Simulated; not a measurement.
# K2Sb2Al2O7, r2SCAN: a self-consistent calculation at fixed positions

Program: an electronic-structure code (development build), plane waves with its own PAW datasets. The cell is a slab in vacuum. It was generated, and needn't be a real material.

## Input

Lengths are in Å, energies in eV and positions fractional. Keys for the starting density, mixing and convergence are left out.

```yaml
crystal:
  lattice:
    - [5.781849, 0.0, 0.0]
    - [2.900911, 9.459167, 0.0]
    - [0.0, 0.0, 11.904205]
  atoms:
    - { symbol: K, position: [0.811783, 0.699413, 0.152423] }
    - { symbol: K, position: [0.430458, 0.480536, 0.098892] }
    - { symbol: Sb, position: [0.970361, 0.379758, 0.309585] }
    - { symbol: Sb, position: [0.632144, 0.062447, 0.303532] }
    - { symbol: Al, position: [0.038856, 0.250049, 0.045708] }
    - { symbol: Al, position: [0.205715, 0.930124, 0.202968] }
    - { symbol: O, position: [0.965855, 0.392296, 0.140569] }
    - { symbol: O, position: [0.6553, 0.525247, 0.326146] }
    - { symbol: O, position: [0.142455, 0.528031, 0.326272] }
    - { symbol: O, position: [0.268721, 0.785149, 0.106895] }
    - { symbol: O, position: [0.449367, 0.92356, 0.295694] }
    - { symbol: O, position: [0.944165, 0.922301, 0.29329] }
    - { symbol: O, position: [0.130951, 0.083884, 0.12426] }
kpoints:
  mp_grid: { grid: [3, 2, 1], shift: [0.5, 0.5, 0.0] }
magnetization:
  spin_polarized: false
scf:
  occupations: { method: methfessel_paxton, width: 0.2261 }
  lower_state_search: "off"
hamiltonian:
  pseudopotentials: { kind: paw }
  xc: r2scan
basis:
  ecutwfc: 500
```

## Result

- Free energy: -21142.1196 eV per cell, -1626.3169 eV per atom (its zero depends on the PAW datasets)
- Energy extrapolated to zero smearing: -21142.0985 eV per cell
- Valence electrons: 96
- k-points at the start of the run: 3
- Spin: not polarised

Electrons near each atom are the smooth valence density's integral over a sphere (radii in Å: K 1.40, Sb 1.40, Al 1.40, O 0.95). The spheres may overlap, only waves up to 11 Å⁻¹ are summed, and the values aren't ionic charges.

| Atom | Electrons |
|---|---|
| K 1 | 7.81 |
| K 2 | 7.80 |
| Sb 3 | 13.36 |
| Sb 4 | 13.19 |
| Al 5 | 2.74 |
| Al 6 | 4.02 |
| O 7 | 5.76 |
| O 8 | 5.49 |
| O 9 | 5.47 |
| O 10 | 5.58 |
| O 11 | 5.73 |
| O 12 | 5.70 |
| O 13 | 5.76 |

Long-wave Fourier components of the smooth valence density, as its integral over the cell times exp(-iG·r), in electrons:

| h k l | d, Å | Re | Im |
|---|---|---|---|
| 0 0 1 | 11.904 | 8.88 | -76.6 |
| 0 1 0 | 9.459 | -5.37 | -2.42 |
| 0 1 1 | 7.406 | -4.89 | 6.19 |
| 0 1 -1 | 7.406 | -1.47 | 2.63 |
| 0 0 2 | 5.952 | -35.1 | -1.11 |
| 1 1 0 | 5.531 | -8.97 | -9.12 |
| 1 0 0 | 5.528 | 11.3 | 4.38 |
| 0 1 2 | 5.038 | 2.67 | 5.07 |
| 0 1 -2 | 5.038 | -13.9 | -1.35 |
| 1 1 1 | 5.016 | 1.87 | 3.88 |
| 1 1 -1 | 5.016 | 13.5 | -17.3 |
| 1 0 1 | 5.014 | 9.11 | -19.2 |
| 1 0 -1 | 5.014 | -5.24 | -0.46 |
| 0 2 0 | 4.730 | 24.6 | 10.4 |

This state isn't known to be the ground state.
